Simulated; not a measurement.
# DyOs, a composed functional: a self-consistent calculation at fixed positions

Program: an electronic-structure code (development build), plane waves with its own PAW datasets. The cell is a known structure type with other elements put in, at an estimated volume. It was generated, and needn't be a real material.

## Input

Lengths are in Å, energies in eV and positions fractional. Keys for the starting density, mixing and convergence are left out.

```yaml
crystal:
  lattice:
    - [0.0, 2.786991, 2.786991]
    - [2.786991, 0.0, 2.786991]
    - [2.786991, 2.786991, 0.0]
  atoms:
    - { symbol: Dy, position: [0.0, 0.0, 0.0] }
    - { symbol: Os, position: [0.5, 0.5, 0.5] }
kpoints:
  mp_grid: { grid: [3, 3, 3], shift: [0, 0, 0] }
magnetization:
  spin_polarized: false
scf:
  occupations: { method: fermi_dirac }
hamiltonian:
  pseudopotentials: { kind: paw }
  xc: { preset: r2scan0, exx: 0.339 }
basis:
  ecutwfc: 500
```

## Result

The hybrid ran on the mesh above. Its free energy and density were then corrected to a 6×6×6 mesh, by adding the change that an r2SCAN run showed between the two meshes.

- Free energy: -21996.0605 eV per cell, -10998.0303 eV per atom (its zero depends on the PAW datasets)
- Valence electrons: 36
- Spin: not polarised

Electrons near each atom are the smooth valence density's integral over a sphere (radii in Å: Dy 1.40, Os 1.40). The spheres may overlap, only waves up to 11 Å⁻¹ are summed, and the values aren't ionic charges.

| Atom | Electrons |
|---|---|
| Dy 1 | 17.92 |
| Os 2 | 14.95 |

Long-wave Fourier components of the smooth valence density, as its integral over the cell times exp(-iG·r), in electrons:

| h k l | d, Å | Re | Im |
|---|---|---|---|
| 0 0 1 | 3.218 | 3.27 | 0.00 |
| 0 1 0 | 3.218 | 3.26 | 0.00 |
| 1 0 0 | 3.218 | 3.26 | 0.00 |
| 1 1 1 | 3.218 | 3.34 | 0.00 |
| 0 1 1 | 2.787 | 20.2 | 0.00 |
| 1 0 1 | 2.787 | 20.2 | 0.00 |
| 1 1 0 | 2.787 | 20.2 | 0.00 |
| 0 1 -1 | 1.971 | 13.3 | 0.00 |
| 1 0 -1 | 1.971 | 13.3 | 0.00 |
| 1 1 2 | 1.971 | 13.2 | 0.00 |
| 1 2 1 | 1.971 | 13.3 | 0.00 |
| 1 -1 0 | 1.971 | 13.3 | 0.00 |
| 2 1 1 | 1.971 | 13.3 | 0.00 |
| 0 1 2 | 1.681 | 3.12 | 0.00 |

A later search on this cell and these settings reached a lower state, so the state above isn't the ground state.
